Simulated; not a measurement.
# MgCoC3, PBE: a self-consistent calculation at fixed positions

Program: an electronic-structure code (development build), plane waves with its own PAW datasets. The cell is a crystal's, with a point defect. It was generated, and needn't be a real material.

## Input

Lengths are in Å, energies in eV and positions fractional. Keys for the starting density, mixing and convergence are left out.

```yaml
crystal:
  lattice:
    - [2.378242, 2.271194, 0.025979]
    - [2.380954, -2.273982, 0.003574]
    - [-1.238399, -0.022333, -4.587972]
  atoms:
    - { symbol: Mg, position: [0.808965, 0.818388, 0.200615] }
    - { symbol: Co, position: [0.175344, 0.178707, 0.793438] }
    - { symbol: C, position: [0.297526, 0.286228, 0.262612] }
    - { symbol: C, position: [0.689082, 0.715855, 0.733048] }
    - { symbol: C, position: [0.491898, 0.503575, 0.489373] }
kpoints:
  mp_grid: { grid: [6, 6, 4], shift: [0.5, 0.5, 0.5] }
magnetization:
  spin_polarized: false
scf:
  occupations: { method: fermi_dirac }
  lower_state_search: "off"
hamiltonian:
  pseudopotentials: { kind: paw }
  xc: pbe
basis:
  ecutwfc: 420
```

## Result

- Free energy: -7799.0286 eV per cell, -1559.8057 eV per atom (its zero depends on the PAW datasets)
- Energy extrapolated to zero smearing: -7798.9717 eV per cell
- Valence electrons: 39
- k-points at the start of the run: 72
- Spin: not polarised

Electrons near each atom are the smooth valence density's integral over a sphere (radii in Å: Mg 1.40, Co 1.39, C 1.06). The spheres may overlap, only waves up to 11 Å⁻¹ are summed, and the values aren't ionic charges.

| Atom | Electrons |
|---|---|
| Mg 1 | 9.37 |
| Co 2 | 16.54 |
| C 3 | 4.44 |
| C 4 | 4.26 |
| C 5 | 4.92 |

Long-wave Fourier components of the smooth valence density, as its integral over the cell times exp(-iG·r), in electrons:

| h k l | d, Å | Re | Im |
|---|---|---|---|
| 0 0 1 | 4.580 | 2.90 | 6.05 |
| 0 1 0 | 3.235 | 5.18 | -5.05 |
| 1 0 0 | 3.223 | 4.40 | -5.02 |
| 1 0 -1 | 2.916 | -7.78 | -3.88 |
| 0 1 -1 | 2.901 | -7.58 | -3.73 |
| 0 1 1 | 2.442 | 15.6 | 1.28 |
| 1 0 1 | 2.423 | 15.7 | 1.85 |
| 1 1 -1 | 2.312 | -18.7 | 1.19 |
| 1 1 0 | 2.293 | -12.0 | -4.04 |
| 0 0 2 | 2.290 | -15.8 | 2.15 |
| 1 -1 0 | 2.272 | 21.5 | 0.85 |
| 1 0 -2 | 2.066 | -14.3 | 2.22 |
| 0 1 -2 | 2.052 | -14.6 | 2.75 |
| 1 -1 -1 | 2.044 | 3.02 | -3.67 |

This state isn't known to be the ground state.
